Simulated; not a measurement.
# Y16S15, r2SCAN: a self-consistent calculation at fixed positions

Program: an electronic-structure code (development build), plane waves with its own PAW datasets. The cell is a crystal's, with a point defect. It was generated, and needn't be a real material.

## Input

Lengths are in Å, energies in eV and positions fractional. Keys for the starting density, mixing and convergence are left out.

```yaml
crystal:
  lattice:
    - [-5.585461, -2.1e-05, 5.585107]
    - [5.58552, 0.000227, 5.585166]
    - [0.000248, 11.170127, 0.000207]
  atoms:
    - { symbol: "Y", position: [0.009875, 0.002693, 2.4e-05] }
    - { symbol: "Y", position: [0.972396, 0.487778, 0.008781] }
    - { symbol: "Y", position: [0.257652, 0.262664, 0.248819] }
    - { symbol: "Y", position: [0.996171, 0.519168, 0.507287] }
    - { symbol: "Y", position: [0.264094, 0.735784, 0.233053] }
    - { symbol: "Y", position: [0.023483, 0.014002, 0.499802] }
    - { symbol: "Y", position: [0.501604, 0.500889, 0.479251] }
    - { symbol: "Y", position: [0.219701, 0.763318, 0.759379] }
    - { symbol: "Y", position: [0.500089, 0.014673, 0.500033] }
    - { symbol: "Y", position: [0.291393, 0.29825, 0.76821] }
    - { symbol: "Y", position: [0.742863, 0.753832, 0.742172] }
    - { symbol: "Y", position: [0.496271, 0.000343, 0.005647] }
    - { symbol: "Y", position: [0.785209, 0.266149, 0.73947] }
    - { symbol: "Y", position: [0.483909, 0.503277, 0.00992] }
    - { symbol: "Y", position: [0.775744, 0.286581, 0.250793] }
    - { symbol: "Y", position: [0.75595, 0.731172, 0.23654] }
    - { symbol: S, position: [0.006297, 0.489162, 0.241883] }
    - { symbol: S, position: [0.980028, 0.022227, 0.259095] }
    - { symbol: S, position: [0.286246, 0.735837, 0.498859] }
    - { symbol: S, position: [0.993916, 0.02097, 0.744263] }
    - { symbol: S, position: [0.259351, 0.281241, 0.49467] }
    - { symbol: S, position: [0.026532, 0.520643, 0.731828] }
    - { symbol: S, position: [0.489684, 0.974395, 0.739732] }
    - { symbol: S, position: [0.265765, 0.220783, 0.002005] }
    - { symbol: S, position: [0.505001, 0.490748, 0.748998] }
    - { symbol: S, position: [0.252758, 0.741588, 0.000652] }
    - { symbol: S, position: [0.729651, 0.242343, 0.97735] }
    - { symbol: S, position: [0.470607, 0.496194, 0.236364] }
    - { symbol: S, position: [0.796051, 0.7574, 0.996103] }
    - { symbol: S, position: [0.522878, 0.986995, 0.261178] }
    - { symbol: S, position: [0.762051, 0.741397, 0.508836] }
kpoints:
  mp_grid: { grid: [3, 3, 2], shift: [0.5, 0.5, 0.5] }
magnetization:
  spin_polarized: false
scf:
  occupations: { method: fermi_dirac }
  lower_state_search: "off"
hamiltonian:
  pseudopotentials: { kind: paw }
  xc: r2scan
basis:
  ecutwfc: 500
```

## Result

- Free energy: -75404.5258 eV per cell, -2432.4041 eV per atom (its zero depends on the PAW datasets)
- Energy extrapolated to zero smearing: -75404.2327 eV per cell
- Valence electrons: 266
- k-points at the start of the run: 9
- Spin: not polarised

Electrons near each atom are the smooth valence density's integral over a sphere (radii in Å: Y 1.40, S 1.32). The spheres may overlap, only waves up to 11 Å⁻¹ are summed, and the values aren't ionic charges.

| Atom | Electrons |
|---|---|
| Y 1 | 8.94 |
| Y 2 | 8.98 |
| Y 3 | 8.99 |
| Y 4 | 8.97 |
| Y 5 | 8.99 |
| Y 6 | 8.83 |
| Y 7 | 8.97 |
| Y 8 | 9.00 |
| Y 9 | 8.85 |
| Y 10 | 9.08 |
| Y 11 | 8.92 |
| Y 12 | 8.94 |
| Y 13 | 8.92 |
| Y 14 | 8.99 |
| Y 15 | 8.98 |
| Y 16 | 8.90 |
| S 17 | 5.66 |
| S 18 | 5.47 |
| S 19 | 5.49 |
| S 20 | 5.53 |
| S 21 | 5.52 |
| S 22 | 5.62 |
| S 23 | 5.48 |
| S 24 | 5.59 |
| S 25 | 5.62 |
| S 26 | 5.57 |
| S 27 | 5.49 |
| S 28 | 5.70 |
| S 29 | 5.56 |
| S 30 | 5.45 |
| S 31 | 5.52 |

Long-wave Fourier components of the smooth valence density, as its integral over the cell times exp(-iG·r), in electrons:

| h k l | d, Å | Re | Im |
|---|---|---|---|
| 0 0 1 | 11.170 | 7.00 | -1.58 |
| 0 1 0 | 7.899 | -8.59 | 4.52 |
| 1 0 0 | 7.899 | 0.56 | -7.01 |
| 0 1 1 | 6.449 | -0.39 | -0.13 |
| 1 0 -1 | 6.449 | 1.02 | 0.26 |
| 1 0 1 | 6.449 | -0.28 | 4.71 |
| 0 1 -1 | 6.449 | 2.83 | -7.45 |
| 1 -1 0 | 5.585 | 4.79 | 0.22 |
| 1 1 0 | 5.585 | -3.69 | 0.79 |
| 0 0 2 | 5.585 | -4.29 | -4.45 |
| 1 -1 -1 | 4.996 | -6.31 | -0.72 |
| 1 -1 1 | 4.996 | -0.64 | -3.47 |
| 1 1 1 | 4.996 | 0.92 | 1.47 |
| 1 1 -1 | 4.995 | 9.74 | -0.50 |

This state isn't known to be the ground state.
